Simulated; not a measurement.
# Sn2Mn6N2, LDA +U: a self-consistent calculation at fixed positions

Program: an electronic-structure code (development build), plane waves with its own PAW datasets. The cell is strained, with displaced atoms. It was generated, and needn't be a real material.

## Input

Lengths are in Å, energies in eV and positions fractional. Keys for the starting density, mixing and convergence are left out.

```yaml
crystal:
  lattice:
    - [7.963373, -0.022608, -0.007924]
    - [-0.011304, 3.946113, 0.013242]
    - [-0.003962, 0.013242, 3.945832]
  atoms:
    - { symbol: Sn, position: [0.000402, 0.996115, 0.972188], spin: 0.0 }
    - { symbol: Sn, position: [0.501317, 0.998574, 0.009347], spin: 0.0 }
    - { symbol: Mn, position: [0.999224, 0.488559, 0.507856], spin: 4.5 }
    - { symbol: Mn, position: [0.505062, 0.494368, 0.467416], spin: 4.5 }
    - { symbol: Mn, position: [0.257837, 0.006638, 0.454538], spin: 4.5 }
    - { symbol: Mn, position: [0.754594, 0.992884, 0.483248], spin: 4.5 }
    - { symbol: Mn, position: [0.233786, 0.541601, 0.010028], spin: 4.5 }
    - { symbol: Mn, position: [0.745895, 0.509493, 0.002426], spin: 4.5 }
    - { symbol: "N", position: [0.252862, 0.499651, 0.48636], spin: 0.0 }
    - { symbol: "N", position: [0.737329, 0.512721, 0.480402], spin: 0.0 }
kpoints:
  mp_grid: { grid: [3, 5, 5], shift: [0.5, 0.5, 0.0] }
magnetization:
  spin_polarized: true
scf:
  occupations: { method: fermi_dirac, width: 0.011 }
hamiltonian:
  pseudopotentials: { kind: paw }
  xc: lda
  hubbard:
    projectors: all-electron-ortho-atomic
    sites: [{ species: Mn, l: d, u_eff: 6.51 }]
    double_counting: amf
basis:
  ecutwfc: 420
```

## Result

- Free energy: -35569.2699 eV per cell, -3556.9270 eV per atom (its zero depends on the PAW datasets)
- Energy extrapolated to zero smearing: -35569.2698 eV per cell
- Valence electrons: 128
- k-points at the start of the run: 38
- Spin: collinear
- Total spin moment of the cell: about 3.1 μB

Electrons near each atom are the smooth valence density's integral over a sphere (radii in Å: Sn 1.40, Mn 1.40, N 1.02). The spheres may overlap, only waves up to 11 Å⁻¹ are summed, and the values aren't ionic charges. The spin moments are the program's own, from other spheres that don't overlap.

| Atom | Electrons | Spin moment, μB |
|---|---|---|
| Sn 1 | 12.61 | -0.01 |
| Sn 2 | 12.58 | 0.01 |
| Mn 3 | 14.81 | 0.29 |
| Mn 4 | 15.13 | 0.38 |
| Mn 5 | 14.98 | 0.34 |
| Mn 6 | 14.99 | 0.38 |
| Mn 7 | 15.02 | 0.35 |
| Mn 8 | 15.02 | 0.34 |
| N 9 | 5.15 | 0.31 |
| N 10 | 5.23 | 0.31 |

Long-wave Fourier components of the smooth valence density, as its integral over the cell times exp(-iG·r), in electrons:

| h k l | d, Å | Re | Im |
|---|---|---|---|
| 1 0 0 | 7.963 | 0.33 | 0.66 |
| 2 0 0 | 3.982 | -11.6 | -2.55 |
| 0 1 0 | 3.946 | -11.4 | 3.21 |
| 0 0 1 | 3.946 | -11.2 | -7.12 |
| 1 -1 0 | 3.544 | -1.63 | -0.78 |
| 1 0 -1 | 3.538 | 3.44 | -5.86 |
| 1 0 1 | 3.533 | -1.23 | 4.52 |
| 1 1 0 | 3.528 | 0.29 | -0.75 |
| 2 -1 0 | 2.811 | 0.59 | 9.11 |
| 2 0 -1 | 2.805 | 1.44 | -8.00 |
| 2 0 1 | 2.800 | 1.45 | 1.34 |
| 0 1 1 | 2.800 | 2.31 | 4.20 |
| 2 1 0 | 2.795 | 1.85 | 0.59 |
| 0 1 -1 | 2.781 | 1.97 | 4.24 |

A later search on this cell and these settings reached a state 2.6 meV per atom lower, so the state above isn't the ground state.
